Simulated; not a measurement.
# OBaGeH, PBE with spin-orbit coupling: a self-consistent calculation at fixed positions

Program: an electronic-structure code (development build), plane waves with its own PAW datasets. The cell is a known structure type with other elements put in, at an estimated volume. It was generated, and needn't be a real material.

## Input

Lengths are in Å, energies in eV and positions fractional. Keys for the starting density, mixing and convergence are left out.

```yaml
crystal:
  lattice:
    - [2.099318, 3.636122, 0.0]
    - [-2.099318, 3.636122, 0.0]
    - [0.0, 0.0, 5.055385]
  atoms:
    - { symbol: O, position: [0.6667, 0.6666, 0.5506] }
    - { symbol: Ba, position: [0.0, 0.0, 0.0] }
    - { symbol: Ge, position: [0.3333, 0.3334, 0.4463] }
    - { symbol: H, position: [0.6667, 0.6666, 0.883] }
kpoints:
  mp_grid: { grid: [5, 5, 4], shift: [0.0, 0.0, 0.0] }
magnetization:
  noncollinear: true
  spin_orbit: true
scf:
  occupations: { method: methfessel_paxton, width: 0.1015 }
hamiltonian:
  pseudopotentials: { kind: paw_fr }
  xc: pbe
basis:
  ecutwfc: 420
```

## Result

- Free energy: -10830.8869 eV per cell, -2707.7217 eV per atom (its zero depends on the PAW datasets)
- Energy extrapolated to zero smearing: -10830.8865 eV per cell
- Valence electrons: 31
- k-points at the start of the run: 33
- Spin: spinor wavefunctions, with every site's spin moment under 0.01 μB

Electrons near each atom are the smooth valence density's integral over a sphere (radii in Å: O 0.95, Ba 1.40, Ge 1.40, H 0.66). The spheres may overlap, only waves up to 11 Å⁻¹ are summed, and the values aren't ionic charges.

| Atom | Electrons |
|---|---|
| O 1 | 5.37 |
| Ba 2 | 7.40 |
| Ge 3 | 12.54 |
| H 4 | 0.59 |

Long-wave Fourier components of the smooth valence density, as its integral over the cell times exp(-iG·r), in electrons:

| h k l | d, Å | Re | Im |
|---|---|---|---|
| 0 0 1 | 5.055 | -9.15 | -1.66 |
| 0 1 0 | 3.636 | -3.66 | -4.23 |
| 1 1 0 | 3.636 | -3.65 | 4.23 |
| 1 0 0 | 3.636 | -3.65 | -4.23 |
| 0 1 1 | 2.952 | 5.35 | 5.33 |
| 0 1 -1 | 2.952 | 13.9 | 3.93 |
| 1 0 1 | 2.952 | 5.34 | 5.33 |
| 1 0 -1 | 2.952 | 13.9 | 3.93 |
| 1 1 1 | 2.952 | 13.9 | -3.93 |
| 1 1 -1 | 2.952 | 5.34 | -5.33 |
| 0 0 2 | 2.528 | 12.2 | 3.54 |
| 1 2 0 | 2.099 | 12.5 | 0.00 |
| 1 -1 0 | 2.099 | 12.5 | 0.00 |
| 2 1 0 | 2.099 | 12.5 | 0.00 |

A later search on this cell and these settings reached a state 1.5 meV per atom lower, so the state above isn't the ground state.
